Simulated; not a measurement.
# Th4Te4, PBE: a self-consistent calculation at fixed positions

Program: an electronic-structure code (development build), plane waves with its own PAW datasets. The cell is strained, with displaced atoms. It was generated, and needn't be a real material.

## Input

Lengths are in Å, energies in eV and positions fractional. Keys for the starting density, mixing and convergence are left out.

```yaml
crystal:
  lattice:
    - [3.861489, 4.005658, -3.925785]
    - [-3.886226, 3.928974, 3.824363]
    - [3.896856, -0.06308, 3.898073]
  atoms:
    - { symbol: Th, position: [0.001285, 0.000166, 0.002642] }
    - { symbol: Th, position: [0.508905, 0.488851, 0.013735] }
    - { symbol: Th, position: [0.746911, 0.253185, 0.495983] }
    - { symbol: Th, position: [0.245508, 0.743281, 0.482323] }
    - { symbol: Te, position: [0.24988, 0.244975, 0.495207] }
    - { symbol: Te, position: [0.752473, 0.767938, 0.502538] }
    - { symbol: Te, position: [0.499509, 0.992587, 0.988052] }
    - { symbol: Te, position: [0.007273, 0.500681, 0.994924] }
kpoints:
  mp_grid: { grid: [3, 3, 3], shift: [0.5, 0.0, 0.0] }
magnetization:
  spin_polarized: false
scf:
  occupations: { method: fermi_dirac }
  lower_state_search: "off"
hamiltonian:
  pseudopotentials: { kind: paw }
  xc: pbe
basis:
  ecutwfc: 420
```

## Result

- Free energy: -80862.9279 eV per cell, -10107.8660 eV per atom (its zero depends on the PAW datasets)
- Energy extrapolated to zero smearing: -80862.8260 eV per cell
- Valence electrons: 112
- k-points at the start of the run: 14
- Spin: not polarised

Electrons near each atom are the smooth valence density's integral over a sphere (radii in Å: Th 1.40, Te 1.40). The spheres may overlap, only waves up to 11 Å⁻¹ are summed, and the values aren't ionic charges.

| Atom | Electrons |
|---|---|
| Th 1 | 8.52 |
| Th 2 | 8.52 |
| Th 3 | 8.52 |
| Th 4 | 8.52 |
| Te 5 | 14.19 |
| Te 6 | 14.19 |
| Te 7 | 14.19 |
| Te 8 | 14.20 |

Long-wave Fourier components of the smooth valence density, as its integral over the cell times exp(-iG·r), in electrons:

| h k l | d, Å | Re | Im |
|---|---|---|---|
| 1 0 0 | 6.468 | 0.31 | -0.24 |
| 0 1 0 | 6.384 | 1.47 | -0.03 |
| 0 0 1 | 5.511 | -0.02 | -0.78 |
| 1 -1 0 | 5.479 | -0.10 | 0.70 |
| 1 0 -1 | 4.234 | 0.86 | -0.25 |
| 0 1 -1 | 4.210 | -1.24 | -0.76 |
| 1 0 1 | 4.157 | -1.26 | -0.40 |
| 0 1 1 | 4.134 | -1.39 | 1.26 |
| 1 1 0 | 3.966 | -22.0 | 1.58 |
| 1 -1 -1 | 3.886 | -22.1 | 0.77 |
| 1 -1 1 | 3.885 | -22.3 | -1.62 |
| 2 -1 0 | 3.335 | -0.84 | 1.22 |
| 1 -2 0 | 3.300 | 3.41 | 1.60 |
| 1 1 -1 | 3.254 | -0.05 | 0.78 |

This state isn't known to be the ground state.
